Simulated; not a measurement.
# NiMo2Si2, PBE: a self-consistent calculation at fixed positions

Program: an electronic-structure code (development build), plane waves with its own PAW datasets. The cell is a known structure type with other elements put in, at an estimated volume. It was generated, and needn't be a real material.

## Input

Lengths are in Å, energies in eV and positions fractional. Keys for the starting density, mixing and convergence are left out.

```yaml
crystal:
  lattice:
    - [0.0, 0.0, 3.552981]
    - [3.949619, -2.541834, 1.776491]
    - [3.949619, 2.541834, -1.776491]
  atoms:
    - { symbol: Ni, position: [0.0, 0.0, 0.0] }
    - { symbol: Mo, position: [0.5, 0.7, 0.7] }
    - { symbol: Mo, position: [0.5, 0.3, 0.3] }
    - { symbol: Si, position: [0.8, 0.7, 0.3] }
    - { symbol: Si, position: [0.2, 0.3, 0.7] }
kpoints:
  mp_grid: { grid: [6, 4, 4], shift: [0.5, 0.0, 0.0] }
magnetization:
  spin_polarized: false
scf:
  occupations: { method: fermi_dirac, width: 0.0785 }
  lower_state_search: "off"
hamiltonian:
  pseudopotentials: { kind: paw }
  xc: pbe
basis:
  ecutwfc: 420
```

## Result

- Free energy: -17024.1598 eV per cell, -3404.8320 eV per atom (its zero depends on the PAW datasets)
- Energy extrapolated to zero smearing: -17024.1183 eV per cell
- Valence electrons: 54
- k-points at the start of the run: 30
- Spin: not polarised

Electrons near each atom are the smooth valence density's integral over a sphere (radii in Å: Ni 1.38, Mo 1.40, Si 1.40). The spheres may overlap, only waves up to 11 Å⁻¹ are summed, and the values aren't ionic charges.

| Atom | Electrons |
|---|---|
| Ni 1 | 17.99 |
| Mo 2 | 12.60 |
| Mo 3 | 12.60 |
| Si 4 | 4.18 |
| Si 5 | 4.18 |

Long-wave Fourier components of the smooth valence density, as its integral over the cell times exp(-iG·r), in electrons:

| h k l | d, Å | Re | Im |
|---|---|---|---|
| 0 0 1 | 4.275 | 7.83 | 0.00 |
| 0 1 0 | 4.275 | 7.83 | 0.00 |
| 0 1 1 | 3.950 | 3.32 | 0.00 |
| 1 0 -1 | 3.240 | 16.6 | 0.00 |
| 1 1 0 | 3.240 | 16.6 | 0.00 |
| 1 0 0 | 2.912 | -0.76 | 0.00 |
| 1 1 -1 | 2.912 | -0.76 | 0.00 |
| 0 1 -1 | 2.542 | 24.1 | 0.00 |
| 1 0 -2 | 2.344 | 21.1 | 0.00 |
| 1 1 1 | 2.344 | 21.1 | 0.00 |
| 1 2 0 | 2.344 | 21.1 | 0.00 |
| 1 -1 -1 | 2.344 | 21.1 | 0.00 |
| 0 1 2 | 2.338 | 20.5 | 0.00 |
| 0 2 1 | 2.338 | 20.5 | 0.00 |

This state isn't known to be the ground state.
